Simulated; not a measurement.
# Sc2Cu2O2C2, r2SCAN: a self-consistent calculation at fixed positions

Program: an electronic-structure code (development build), plane waves with its own PAW datasets. The cell is a known structure type with other elements put in, at an estimated volume. It was generated, and needn't be a real material.

## Input

Lengths are in Å, energies in eV and positions fractional. Keys for the starting density, mixing and convergence are left out.

```yaml
crystal:
  lattice:
    - [1.62353134, 2.81203263, 0.0]
    - [-1.62353134, 2.81203263, 0.0]
    - [0.0, -1.87468842, 9.99913784]
  atoms:
    - { symbol: Sc, position: [0.0, 0.0, 0.0] }
    - { symbol: Sc, position: [0.5, 0.5, 0.5] }
    - { symbol: Cu, position: [0.73919, 0.73919, 0.21757] }
    - { symbol: Cu, position: [0.26081, 0.26081, 0.78243] }
    - { symbol: O, position: [0.19972, 0.19972, 0.59916] }
    - { symbol: O, position: [0.80028, 0.80028, 0.40084] }
    - { symbol: C, position: [0.61816, 0.61816, 0.85448] }
    - { symbol: C, position: [0.38184, 0.38184, 0.14552] }
kpoints:
  mp_grid: { grid: [6, 6, 2], shift: [0.5, 0.5, 0.5] }
magnetization:
  spin_polarized: true
scf:
  occupations: { method: fermi_dirac }
hamiltonian:
  pseudopotentials: { kind: paw }
  xc: r2scan
basis:
  ecutwfc: 500
```

## Result

- Free energy: -19187.1315 eV per cell, -2398.3914 eV per atom (its zero depends on the PAW datasets)
- Energy extrapolated to zero smearing: -19187.0668 eV per cell
- Valence electrons: 80
- k-points at the start of the run: 21
- Spin: collinear, with every site's spin moment under 0.01 μB

Electrons near each atom are the smooth valence density's integral over a sphere (radii in Å: Sc 1.40, Cu 1.40, O 0.95, C 1.06). The spheres may overlap, only waves up to 11 Å⁻¹ are summed, and the values aren't ionic charges.

| Atom | Electrons |
|---|---|
| Sc 1 | 9.83 |
| Sc 2 | 9.88 |
| Cu 3 | 19.38 |
| Cu 4 | 19.38 |
| O 5 | 5.83 |
| O 6 | 5.83 |
| C 7 | 3.70 |
| C 8 | 3.70 |

Long-wave Fourier components of the smooth valence density, as its integral over the cell times exp(-iG·r), in electrons:

| h k l | d, Å | Re | Im |
|---|---|---|---|
| 0 0 1 | 9.999 | 2.64 | 0.00 |
| 0 0 2 | 5.000 | -12.1 | 0.00 |
| 0 0 3 | 3.333 | -19.4 | 0.00 |
| 0 1 0 | 2.800 | -2.37 | 0.00 |
| 1 1 -1 | 2.800 | -2.36 | 0.00 |
| 1 0 0 | 2.800 | -2.37 | 0.00 |
| 0 1 -1 | 2.764 | -22.5 | 0.00 |
| 1 1 0 | 2.764 | -22.5 | 0.00 |
| 1 0 -1 | 2.764 | -22.5 | 0.00 |
| 0 1 1 | 2.633 | 35.8 | 0.00 |
| 1 1 -2 | 2.633 | 35.8 | 0.00 |
| 1 0 1 | 2.633 | 35.8 | 0.00 |
| 0 1 -2 | 2.546 | 2.30 | 0.00 |
| 1 1 1 | 2.546 | 2.29 | 0.00 |

This state isn't known to be the ground state.
